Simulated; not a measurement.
# TbPd2Si2, PBE +U: a self-consistent calculation at fixed positions

Program: an electronic-structure code (development build), plane waves with its own PAW datasets. The cell is strained, with displaced atoms. It was generated, and needn't be a real material.

## Input

Lengths are in Å, energies in eV and positions fractional. Keys for the starting density, mixing and convergence are left out.

```yaml
crystal:
  lattice:
    - [-0.040702, 3.984908, 0.019565]
    - [3.994045, -0.040702, -0.05147]
    - [2.039378, 1.948267, -4.904486]
  atoms:
    - { symbol: Tb, position: [0.986935, 0.024741, 0.003341], spin: 6.0 }
    - { symbol: Pd, position: [0.783297, 0.271327, 0.464388], spin: 1.0 }
    - { symbol: Pd, position: [0.284303, 0.740068, 0.490748], spin: 1.0 }
    - { symbol: Si, position: [0.402192, 0.380515, 0.227497] }
    - { symbol: Si, position: [0.642933, 0.618185, 0.795026] }
kpoints:
  mp_grid: { grid: [5, 5, 4], shift: [0.0, 0.5, 0.5] }
magnetization:
  spin_polarized: true
scf:
  occupations: { method: methfessel_paxton, width: 0.2432 }
hamiltonian:
  pseudopotentials: { kind: paw }
  xc: pbe
  hubbard:
    projectors: all-electron-ortho-atomic
    sites:
      - { species: Pd, l: d, u: 1.71, j: 0.55 }
      - { species: Tb, l: f, u: 3.37, j: 0.45 }
basis:
  ecutwfc: 420
```

## Result

- Free energy: -25163.6538 eV per cell, -5032.7308 eV per atom (its zero depends on the PAW datasets)
- Energy extrapolated to zero smearing: -25163.6548 eV per cell
- Valence electrons: 63
- k-points at the start of the run: 50
- Spin: collinear
- Total spin moment of the cell: about 6.1 μB

Electrons near each atom are the smooth valence density's integral over a sphere (radii in Å: Tb 1.40, Pd 1.40, Si 1.40). The spheres may overlap, only waves up to 11 Å⁻¹ are summed, and the values aren't ionic charges. The spin moments are the program's own, from other spheres that don't overlap.

| Atom | Electrons | Spin moment, μB |
|---|---|---|
| Tb 1 | 16.83 | 6.00 |
| Pd 2 | 17.76 | 0.01 |
| Pd 3 | 17.73 | 0.01 |
| Si 4 | 4.30 | -0.01 |
| Si 5 | 3.87 | -0.01 |

Long-wave Fourier components of the smooth valence density, as its integral over the cell times exp(-iG·r), in electrons:

| h k l | d, Å | Re | Im |
|---|---|---|---|
| 0 0 1 | 4.887 | -13.5 | -4.65 |
| 0 1 1 | 3.729 | 10.6 | -2.12 |
| 1 0 0 | 3.702 | 10.6 | 1.50 |
| 1 0 1 | 3.677 | 12.7 | 1.28 |
| 0 1 0 | 3.663 | 7.83 | -1.97 |
| 1 -1 0 | 2.849 | -9.35 | 6.22 |
| 1 1 1 | 2.792 | -9.40 | 0.96 |
| 0 1 2 | 2.557 | 11.5 | -1.67 |
| 1 0 -1 | 2.534 | 8.86 | 1.54 |
| 1 0 2 | 2.511 | 6.78 | 0.06 |
| 0 1 -1 | 2.493 | 13.6 | -1.90 |
| 1 -1 -1 | 2.489 | 28.2 | -3.65 |
| 0 0 2 | 2.444 | 26.9 | 5.03 |
| 1 1 2 | 2.436 | 28.9 | -0.56 |

This state isn't known to be the ground state. An open f shell has many self-consistent states, and a run often ends in a higher one.
